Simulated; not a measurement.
# Cr2Na4F8, a composed functional: a self-consistent calculation at fixed positions

Program: an electronic-structure code (development build), plane waves with its own PAW datasets. The cell is strained, with displaced atoms. It was generated, and needn't be a real material.

## Input

Lengths are in Å, energies in eV and positions fractional. Keys for the starting density, mixing and convergence are left out.

```yaml
crystal:
  lattice:
    - [3.38131, -0.005044, 0.004127]
    - [-0.014387, 9.741208, -0.030786]
    - [-0.277497, -0.017817, 5.683385]
  atoms:
    - { symbol: Cr, position: [0.95786, 0.994509, 0.024247] }
    - { symbol: Cr, position: [0.013049, 0.509784, 0.524176] }
    - { symbol: Na, position: [0.539008, 0.177383, 0.398195] }
    - { symbol: Na, position: [0.468782, 0.685735, 0.083109] }
    - { symbol: Na, position: [0.504803, 0.819193, 0.533256] }
    - { symbol: Na, position: [0.530881, 0.302172, 0.932504] }
    - { symbol: F, position: [0.572435, 0.46425, 0.272181] }
    - { symbol: F, position: [0.467261, 0.942023, 0.238272] }
    - { symbol: F, position: [0.484653, 0.539064, 0.72219] }
    - { symbol: F, position: [0.605993, 0.028122, 0.777123] }
    - { symbol: F, position: [0.020571, 0.196247, 0.136732] }
    - { symbol: F, position: [0.034371, 0.694661, 0.379633] }
    - { symbol: F, position: [0.986023, 0.801767, 0.856654] }
    - { symbol: F, position: [0.98882, 0.309244, 0.639169] }
kpoints:
  mp_grid: { grid: [5, 2, 3], shift: [0.5, 0.5, 0.0] }
magnetization:
  spin_polarized: false
scf:
  occupations: { method: gaussian, width: 0.2367 }
  lower_state_search: "off"
hamiltonian:
  pseudopotentials: { kind: paw }
  xc: { exchange: rpbe, correlation: vwn5 }
basis:
  ecutwfc: 420
```

## Result

- Free energy: -19387.8528 eV per cell, -1384.8466 eV per atom (its zero depends on the PAW datasets)
- Energy extrapolated to zero smearing: -19387.5445 eV per cell
- Valence electrons: 120
- k-points at the start of the run: 15
- Spin: not polarised

Electrons near each atom are the smooth valence density's integral over a sphere (radii in Å: Cr 1.40, Na 1.40, F 0.96). The spheres may overlap, only waves up to 11 Å⁻¹ are summed, and the values aren't ionic charges.

| Atom | Electrons |
|---|---|
| Cr 1 | 13.53 |
| Cr 2 | 13.44 |
| Na 3 | 8.32 |
| Na 4 | 8.30 |
| Na 5 | 8.49 |
| Na 6 | 8.32 |
| F 7 | 6.73 |
| F 8 | 6.76 |
| F 9 | 6.76 |
| F 10 | 6.77 |
| F 11 | 6.77 |
| F 12 | 6.78 |
| F 13 | 6.74 |
| F 14 | 6.74 |

Long-wave Fourier components of the smooth valence density, as its integral over the cell times exp(-iG·r), in electrons:

| h k l | d, Å | Re | Im |
|---|---|---|---|
| 0 1 0 | 9.741 | 0.70 | 2.61 |
| 0 0 1 | 5.684 | -1.08 | -3.19 |
| 0 1 -1 | 4.923 | 20.9 | 1.42 |
| 0 1 1 | 4.896 | 22.2 | -7.28 |
| 0 2 0 | 4.870 | 4.35 | 0.31 |
| 0 2 -1 | 3.710 | 7.12 | -1.52 |
| 0 2 1 | 3.687 | -10.3 | 2.93 |
| 1 0 0 | 3.377 | -5.80 | 7.12 |
| 0 3 0 | 3.247 | -1.75 | 5.67 |
| 1 -1 0 | 3.194 | -6.54 | 5.56 |
| 1 1 0 | 3.188 | 5.14 | 4.34 |
| 1 0 -1 | 2.966 | 3.22 | -1.95 |
| 1 0 1 | 2.845 | -3.41 | 6.66 |
| 0 0 2 | 2.842 | 9.32 | -1.97 |

This state isn't known to be the ground state.
